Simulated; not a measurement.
# Cr2F6, PBE +U: a self-consistent calculation at fixed positions

Program: an electronic-structure code (development build), plane waves with its own PAW datasets. The cell matches entry 2102655 of the Crystallography Open Database, at 1.004 times its volume per atom.

## Input

Lengths are in Å, energies in eV and positions fractional. Keys for the starting density, mixing and convergence are left out.

```yaml
crystal:
  lattice:
    - [2.3965557, 1.38365288, 4.41888617]
    - [-2.3965557, 1.38365288, 4.41888617]
    - [0.0, -2.76730577, 4.41888617]
  atoms:
    - { symbol: Cr, position: [0.0, 0.0, 0.0], spin: 3.0 }
    - { symbol: Cr, position: [0.5, 0.5, 0.5], spin: -3.0 }
    - { symbol: F, position: [0.8919, 0.6081, 0.25], spin: 0.0 }
    - { symbol: F, position: [0.25, 0.8919, 0.6081], spin: 0.0 }
    - { symbol: F, position: [0.6081, 0.25, 0.8919], spin: 0.0 }
    - { symbol: F, position: [0.1081, 0.3919, 0.75], spin: 0.0 }
    - { symbol: F, position: [0.75, 0.1081, 0.3919], spin: 0.0 }
    - { symbol: F, position: [0.3919, 0.75, 0.1081], spin: 0.0 }
kpoints:
  mp_grid: { grid: [5, 5, 5], shift: [0.5, 0.5, 0.5] }
magnetization:
  spin_polarized: true
scf:
  occupations: { method: fermi_dirac, width: 0.0186 }
hamiltonian:
  pseudopotentials: { kind: paw }
  xc: pbe
  hubbard:
    projectors: all-electron-ortho-atomic
    sites: [{ species: Cr, l: d, u_eff: 1.55 }]
basis:
  ecutwfc: 420
```

## Result

- Free energy: -11608.3775 eV per cell, -1451.0472 eV per atom (its zero depends on the PAW datasets)
- Energy extrapolated to zero smearing: -11608.3775 eV per cell
- Valence electrons: 70
- k-points at the start of the run: 23
- Spin: collinear
- Total spin moment of the cell: about 0.0 μB

Electrons near each atom are the smooth valence density's integral over a sphere (radii in Å: Cr 1.40, F 0.96). The spheres may overlap, only waves up to 11 Å⁻¹ are summed, and the values aren't ionic charges. The spin moments are the program's own, from other spheres that don't overlap.

| Atom | Electrons | Spin moment, μB |
|---|---|---|
| Cr 1 | 14.39 | 2.33 |
| Cr 2 | 14.39 | -2.33 |
| F 3 | 6.77 | 0.00 |
| F 4 | 6.77 | 0.00 |
| F 5 | 6.77 | 0.00 |
| F 6 | 6.77 | 0.00 |
| F 7 | 6.77 | 0.00 |
| F 8 | 6.77 | 0.00 |

Long-wave Fourier components of the smooth valence density, as its integral over the cell times exp(-iG·r), in electrons:

| h k l | d, Å | Re | Im |
|---|---|---|---|
| 1 0 1 | 3.518 | 23.0 | 0.00 |
| 0 1 1 | 3.518 | 23.0 | 0.00 |
| 1 1 0 | 3.518 | 23.0 | 0.00 |
| 1 1 2 | 2.590 | 14.1 | 0.00 |
| 2 1 1 | 2.590 | 14.1 | 0.00 |
| 1 2 1 | 2.590 | 14.1 | 0.00 |
| 1 -1 0 | 2.397 | 1.89 | 0.00 |
| 0 1 -1 | 2.397 | 1.89 | 0.00 |
| 1 0 -1 | 2.397 | 1.89 | 0.00 |
| 2 2 2 | 2.209 | -11.8 | 0.00 |
| 2 0 1 | 2.107 | 21.3 | 0.00 |
| 0 2 1 | 2.107 | -21.3 | 0.00 |
| 1 0 2 | 2.107 | -21.3 | 0.00 |
| 2 1 0 | 2.107 | -21.3 | 0.00 |

This state isn't known to be the ground state.
